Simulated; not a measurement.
# AuAsF3, HSE06: a self-consistent calculation at fixed positions

Program: an electronic-structure code (development build), plane waves with its own PAW datasets. The cell is a known structure type with other elements put in, at an estimated volume. It was generated, and needn't be a real material.

## Input

Lengths are in Å, energies in eV and positions fractional. Keys for the starting density, mixing and convergence are left out.

```yaml
crystal:
  lattice:
    - [3.999348, 0.0, 0.0]
    - [0.0, 3.999348, 0.0]
    - [0.0, 0.0, 3.999348]
  atoms:
    - { symbol: Au, position: [0.0, 0.0, 0.0] }
    - { symbol: As, position: [0.5, 0.5, 0.5] }
    - { symbol: F, position: [0.5, 0.0, 0.0] }
    - { symbol: F, position: [0.0, 0.5, 0.0] }
    - { symbol: F, position: [0.0, 0.0, 0.5] }
kpoints:
  mp_grid: { grid: [3, 3, 3], shift: [0, 0, 0] }
magnetization:
  spin_polarized: false
scf:
  occupations: { method: fermi_dirac, width: 0.0308 }
hamiltonian:
  pseudopotentials: { kind: paw }
  xc: hse06
basis:
  ecutwfc: 420
```

## Result

The hybrid ran on the mesh above. Its free energy and density were then corrected to a 5×5×5 mesh, by adding the change that a PBE run showed between the two meshes.

- Free energy: -20423.3461 eV per cell, -4084.6692 eV per atom (its zero depends on the PAW datasets)
- Valence electrons: 55
- k-points at the start of the run: 4
- Spin: not polarised

Electrons near each atom are the smooth valence density's integral over a sphere (radii in Å: Au 1.40, As 1.40, F 0.96). The spheres may overlap, only waves up to 11 Å⁻¹ are summed, and the values aren't ionic charges.

| Atom | Electrons |
|---|---|
| Au 1 | 18.42 |
| As 2 | 13.36 |
| F 3 | 6.80 |
| F 4 | 6.80 |
| F 5 | 6.80 |

Long-wave Fourier components of the smooth valence density, as its integral over the cell times exp(-iG·r), in electrons:

| h k l | d, Å | Re | Im |
|---|---|---|---|
| 0 0 1 | 3.999 | 8.65 | 0.00 |
| 0 1 0 | 3.999 | 8.65 | 0.00 |
| 1 0 0 | 3.999 | 8.65 | 0.00 |
| 0 1 1 | 2.828 | 15.3 | 0.00 |
| 0 1 -1 | 2.828 | 15.3 | 0.00 |
| 1 0 1 | 2.828 | 15.3 | 0.00 |
| 1 0 -1 | 2.828 | 15.3 | 0.00 |
| 1 1 0 | 2.828 | 15.3 | 0.00 |
| 1 -1 0 | 2.828 | 15.3 | 0.00 |
| 1 1 1 | 2.309 | -13.0 | 0.00 |
| 1 1 -1 | 2.309 | -13.0 | 0.00 |
| 1 -1 1 | 2.309 | -13.0 | 0.00 |
| 1 -1 -1 | 2.309 | -13.0 | 0.00 |
| 0 0 2 | 2.000 | 26.3 | 0.00 |

This state isn't known to be the ground state.
